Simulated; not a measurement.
# MoO6CoSr2, PBE: a self-consistent calculation at fixed positions

Program: an electronic-structure code (development build), plane waves with its own PAW datasets. The cell is a slab in vacuum. It was generated, and needn't be a real material.

## Input

Lengths are in Å, energies in eV and positions fractional. Keys for the starting density, mixing and convergence are left out.

```yaml
crystal:
  lattice:
    - [5.706048, 0.0, 0.0]
    - [2.856094, -4.789959, 0.0]
    - [0.0, 0.0, 16.509641]
  atoms:
    - { symbol: Mo, position: [0.287365, 0.181198, 0.184472] }
    - { symbol: O, position: [0.12769, 0.507942, 0.24294] }
    - { symbol: O, position: [0.406612, 0.377702, 0.089606] }
    - { symbol: O, position: [0.413115, 0.815663, 0.102454] }
    - { symbol: O, position: [0.04461, 0.089484, 0.237644] }
    - { symbol: O, position: [0.592911, 0.050377, 0.248497] }
    - { symbol: O, position: [0.865396, 0.388829, 0.10679] }
    - { symbol: Co, position: [0.573503, 0.52999, 0.043508] }
    - { symbol: Sr, position: [0.552024, 0.556951, 0.247393] }
    - { symbol: Sr, position: [0.869793, 0.866297, 0.106466] }
kpoints:
  mp_grid: { grid: [4, 4, 1], shift: [0.0, 0.0, 0.0] }
magnetization:
  spin_polarized: false
scf:
  occupations: { method: fermi_dirac }
  lower_state_search: "off"
hamiltonian:
  pseudopotentials: { kind: paw }
  xc: pbe
basis:
  ecutwfc: 420
```

## Result

- Free energy: -20576.6207 eV per cell, -2057.6621 eV per atom (its zero depends on the PAW datasets)
- Energy extrapolated to zero smearing: -20576.5241 eV per cell
- Valence electrons: 87
- k-points at the start of the run: 10
- Spin: not polarised

Electrons near each atom are the smooth valence density's integral over a sphere (radii in Å: Mo 1.40, O 0.95, Co 1.39, Sr 1.40). The spheres may overlap, only waves up to 11 Å⁻¹ are summed, and the values aren't ionic charges.

| Atom | Electrons |
|---|---|
| Mo 1 | 13.32 |
| O 2 | 5.65 |
| O 3 | 5.66 |
| O 4 | 5.71 |
| O 5 | 5.60 |
| O 6 | 5.65 |
| O 7 | 5.62 |
| Co 8 | 18.05 |
| Sr 9 | 7.99 |
| Sr 10 | 7.99 |

Long-wave Fourier components of the smooth valence density, as the integral over the cell of the density times exp(-iG·r), in electrons:

| h k l | d, Å | Re | Im |
|---|---|---|---|
| 0 0 1 | 16.510 | 44.6 | -61.0 |
| 0 0 2 | 8.255 | -13.6 | -44.6 |
| 0 0 3 | 5.503 | -11.1 | -5.94 |
| 1 1 0 | 4.904 | 4.42 | -9.77 |
| 1 0 0 | 4.901 | -18.6 | -0.71 |
| 0 1 0 | 4.790 | -13.4 | -6.01 |
| 1 1 1 | 4.701 | 4.53 | -4.76 |
| 1 1 -1 | 4.701 | 12.0 | -12.2 |
| 1 0 1 | 4.698 | -19.8 | 11.9 |
| 1 0 -1 | 4.698 | -8.95 | -3.39 |
| 0 1 1 | 4.600 | -21.3 | 2.99 |
| 0 1 -1 | 4.600 | -5.55 | -1.74 |
| 1 1 2 | 4.216 | 9.34 | -5.64 |
| 1 1 -2 | 4.216 | 20.6 | -5.11 |

This state isn't known to be the ground state. Spin polarisation was switched off, and a magnetic state may lie much lower.
